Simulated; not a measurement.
# Mn2In2O6, r2SCAN +U: a self-consistent calculation at fixed positions

Program: an electronic-structure code (development build), plane waves with its own PAW datasets. The cell is a slab in vacuum. It was generated, and needn't be a real material.

## Input

Lengths are in Å, energies in eV and positions fractional. Keys for the starting density, mixing and convergence are left out.

```yaml
crystal:
  lattice:
    - [5.843054, 0.0, 0.0]
    - [2.520576, 4.678686, 0.0]
    - [0.0, 0.0, 20.79702002]
  atoms:
    - { symbol: Mn, position: [0.066453, 0.614278, 0.4087124], spin: 4.5 }
    - { symbol: Mn, position: [0.807677, 0.237863, 0.46993991], spin: 4.5 }
    - { symbol: In, position: [0.215735, 0.536485, 0.57466038] }
    - { symbol: In, position: [0.390648, 0.957537, 0.51183098] }
    - { symbol: O, position: [0.67326, 0.9765, 0.45208419] }
    - { symbol: O, position: [0.489209, 0.099239, 0.5912876] }
    - { symbol: O, position: [0.549941, 0.541373, 0.53144538] }
    - { symbol: O, position: [0.204323, 0.906493, 0.42759743] }
    - { symbol: O, position: [0.106079, 0.394107, 0.49305047] }
    - { symbol: O, position: [0.027385, 0.981184, 0.55319717] }
kpoints:
  mp_grid: { grid: [4, 4, 1], shift: [0.5, 0.5, 0.0] }
magnetization:
  spin_polarized: true
scf:
  occupations: { method: gaussian, width: 0.0279 }
hamiltonian:
  pseudopotentials: { kind: paw }
  xc: r2scan
  hubbard:
    projectors: all-electron-ortho-atomic
    sites: [{ species: Mn, l: d, u_eff: 4.5 }]
efield:
  axis: 3
  dipole_correction: true
basis:
  ecutwfc: 500
```

## Result

- Free energy: -22434.9814 eV per cell, -2243.4981 eV per atom (its zero depends on the PAW datasets)
- Energy extrapolated to zero smearing: -22434.9814 eV per cell
- Valence electrons: 92
- k-points at the start of the run: 8
- Spin: collinear
- Total spin moment of the cell: about 8.0 μB

Electrons near each atom are the smooth valence density's integral over a sphere (radii in Å: Mn 1.40, In 1.40, O 0.95). The spheres may overlap, only waves up to 11 Å⁻¹ are summed, and the values aren't ionic charges. The spin moments are the program's own, from other spheres that don't overlap.

| Atom | Electrons | Spin moment, μB |
|---|---|---|
| Mn 1 | 13.79 | 4.14 |
| Mn 2 | 14.11 | 3.75 |
| In 3 | 11.51 | 0.01 |
| In 4 | 11.95 | -0.01 |
| O 5 | 5.63 | -0.21 |
| O 6 | 5.51 | -0.51 |
| O 7 | 5.70 | -0.17 |
| O 8 | 5.57 | -0.29 |
| O 9 | 5.72 | -0.06 |
| O 10 | 5.54 | -0.36 |

Long-wave Fourier components of the smooth valence density, as its integral over the cell times exp(-iG·r), in electrons:

| h k l | d, Å | Re | Im |
|---|---|---|---|
| 0 0 1 | 20.797 | -84.8 | -2.32 |
| 0 0 2 | 10.399 | 65.6 | 3.89 |
| 0 0 3 | 6.932 | -40.1 | -4.30 |
| 0 0 4 | 5.199 | 15.4 | 3.59 |
| 1 0 0 | 5.144 | 8.22 | -13.3 |
| 1 0 1 | 4.994 | -3.36 | 2.01 |
| 1 0 -1 | 4.994 | -10.1 | 20.0 |
| 1 1 0 | 4.764 | 2.07 | 9.99 |
| 0 1 0 | 4.679 | 2.19 | -0.02 |
| 1 1 1 | 4.644 | -2.27 | -7.24 |
| 1 1 -1 | 4.644 | -3.21 | -6.72 |
| 1 0 2 | 4.611 | -3.88 | 9.87 |
| 1 0 -2 | 4.611 | 9.50 | -20.2 |
| 0 1 1 | 4.565 | 0.74 | 2.11 |

This state isn't known to be the ground state.
